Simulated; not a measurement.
# TlCs2F5Bi, a composed functional: a self-consistent calculation at fixed positions

Program: an electronic-structure code (development build), plane waves with its own PAW datasets. The cell is a crystal's, with a point defect. It was generated, and needn't be a real material.

## Input

Lengths are in Å, energies in eV and positions fractional. Keys for the starting density, mixing and convergence are left out.

```yaml
crystal:
  lattice:
    - [-0.041669, 4.815097, 4.805118]
    - [4.775108, -0.058374, 4.821822]
    - [4.906988, 4.963681, -0.190254]
  atoms:
    - { symbol: Tl, position: [0.503059, 0.495655, 0.503856] }
    - { symbol: Cs, position: [0.248355, 0.252534, 0.246269] }
    - { symbol: Cs, position: [0.750423, 0.744199, 0.756885] }
    - { symbol: F, position: [0.765234, 0.228259, 0.229811] }
    - { symbol: F, position: [0.234255, 0.773041, 0.220054] }
    - { symbol: F, position: [0.774304, 0.231166, 0.766542] }
    - { symbol: F, position: [0.234096, 0.22163, 0.765391] }
    - { symbol: F, position: [0.775529, 0.769956, 0.231197] }
    - { symbol: Bi, position: [0.003909, 0.00718, 0.991033] }
kpoints:
  mp_grid: { grid: [2, 2, 2], shift: [0, 0, 0] }
magnetization:
  spin_polarized: false
scf:
  occupations: { method: cold, width: 0.1388 }
hamiltonian:
  pseudopotentials: { kind: paw }
  xc:
    exchange: pbe
    correlation: pbe
    exx: { coeff: 0.305, omega: 0.308 }
basis:
  ecutwfc: 420
```

## Result

The hybrid ran on the mesh above. Its free energy and density were then corrected to a 3×3×3 mesh, by adding the change that a PBE run showed between the two meshes.

- Free energy: -39248.3145 eV per cell, -4360.9238 eV per atom (its zero depends on the PAW datasets)
- Valence electrons: 81
- k-points at the start of the run: 8
- Spin: not polarised

Electrons near each atom are the smooth valence density's integral over a sphere (radii in Å: Tl 1.40, Cs 1.40, F 0.96, Bi 1.40). The spheres may overlap, only waves up to 11 Å⁻¹ are summed, and the values aren't ionic charges.

| Atom | Electrons |
|---|---|
| Tl 1 | 11.14 |
| Cs 2 | 6.68 |
| Cs 3 | 6.68 |
| F 4 | 6.71 |
| F 5 | 6.72 |
| F 6 | 6.73 |
| F 7 | 6.73 |
| F 8 | 6.72 |
| Bi 9 | 12.64 |

Long-wave Fourier components of the smooth valence density, as its integral over the cell times exp(-iG·r), in electrons:

| h k l | d, Å | Re | Im |
|---|---|---|---|
| 0 0 1 | 5.834 | 6.05 | -5.58 |
| 0 1 0 | 5.628 | 5.71 | -7.26 |
| 1 0 0 | 5.605 | 5.49 | 6.37 |
| 1 1 1 | 5.541 | 6.49 | -6.42 |
| 1 0 1 | 4.915 | 16.9 | -0.25 |
| 1 1 0 | 4.903 | 16.9 | -1.05 |
| 0 1 1 | 4.859 | 29.4 | -0.66 |
| 0 1 -1 | 3.546 | 8.04 | 0.19 |
| 1 0 -1 | 3.513 | 19.3 | 0.36 |
| 1 1 2 | 3.486 | 19.4 | -1.97 |
| 1 -1 0 | 3.426 | 18.8 | 0.58 |
| 2 1 1 | 3.401 | 7.44 | 0.45 |
| 1 2 1 | 3.393 | 18.9 | -2.55 |
| 1 1 -1 | 3.024 | -1.53 | 4.13 |

This state isn't known to be the ground state.
